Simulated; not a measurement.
# Se2Cu, a composed functional: a self-consistent calculation at fixed positions

Program: an electronic-structure code (development build), plane waves with its own PAW datasets. The cell is a known structure type with other elements put in, then strained and with its atoms displaced. It was generated, and needn't be a real material.

## Input

Lengths are in Å, energies in eV and positions fractional. Keys for the starting density, mixing and convergence are left out.

```yaml
crystal:
  lattice:
    - [0.087304, 3.489585, -0.044373]
    - [3.505738, 0.087304, -0.007801]
    - [1.810221, 1.866378, -5.982016]
  atoms:
    - { symbol: Se, position: [0.330396, 0.336422, 0.330887] }
    - { symbol: Se, position: [0.645123, 0.648577, 0.674294] }
    - { symbol: Cu, position: [0.988922, 0.012241, 0.001159] }
kpoints:
  mp_grid: { grid: [5, 5, 3], shift: [0.5, 0.0, 0.5] }
magnetization:
  spin_polarized: false
scf:
  occupations: { method: fermi_dirac, width: 0.0127 }
  lower_state_search: "off"
hamiltonian:
  pseudopotentials: { kind: paw }
  xc: { exchange: { b88: 0.25, slater: 0.75 }, correlation: lyp }
basis:
  ecutwfc: 420
```

## Result

- Free energy: -17306.2026 eV per cell, -5768.7342 eV per atom (its zero depends on the PAW datasets)
- Energy extrapolated to zero smearing: -17306.2018 eV per cell
- Valence electrons: 51
- k-points at the start of the run: 38
- Spin: not polarised

Electrons near each atom are the smooth valence density's integral over a sphere (radii in Å: Se 1.40, Cu 1.40). The spheres may overlap, only waves up to 11 Å⁻¹ are summed, and the values aren't ionic charges.

| Atom | Electrons |
|---|---|
| Se 1 | 14.55 |
| Se 2 | 14.55 |
| Cu 3 | 17.88 |

Long-wave Fourier components of the smooth valence density, as its integral over the cell times exp(-iG·r), in electrons:

| h k l | d, Å | Re | Im |
|---|---|---|---|
| 0 0 1 | 5.954 | 4.06 | 0.09 |
| 1 0 1 | 3.369 | 4.18 | 0.28 |
| 0 1 1 | 3.363 | 4.33 | -1.62 |
| 0 1 0 | 3.357 | 2.33 | -1.78 |
| 1 0 0 | 3.322 | 2.51 | 0.08 |
| 0 0 2 | 2.977 | 2.56 | 0.18 |
| 1 0 2 | 2.653 | 33.4 | 1.63 |
| 0 1 2 | 2.631 | 33.2 | -0.96 |
| 0 1 -1 | 2.622 | 33.0 | 0.28 |
| 1 0 -1 | 2.587 | 32.7 | 2.84 |
| 1 1 1 | 2.534 | 32.2 | 1.84 |
| 1 -1 0 | 2.411 | 31.2 | 2.45 |
| 1 1 2 | 2.350 | 2.87 | -1.19 |
| 1 1 0 | 2.314 | 5.81 | -0.95 |

This state isn't known to be the ground state.
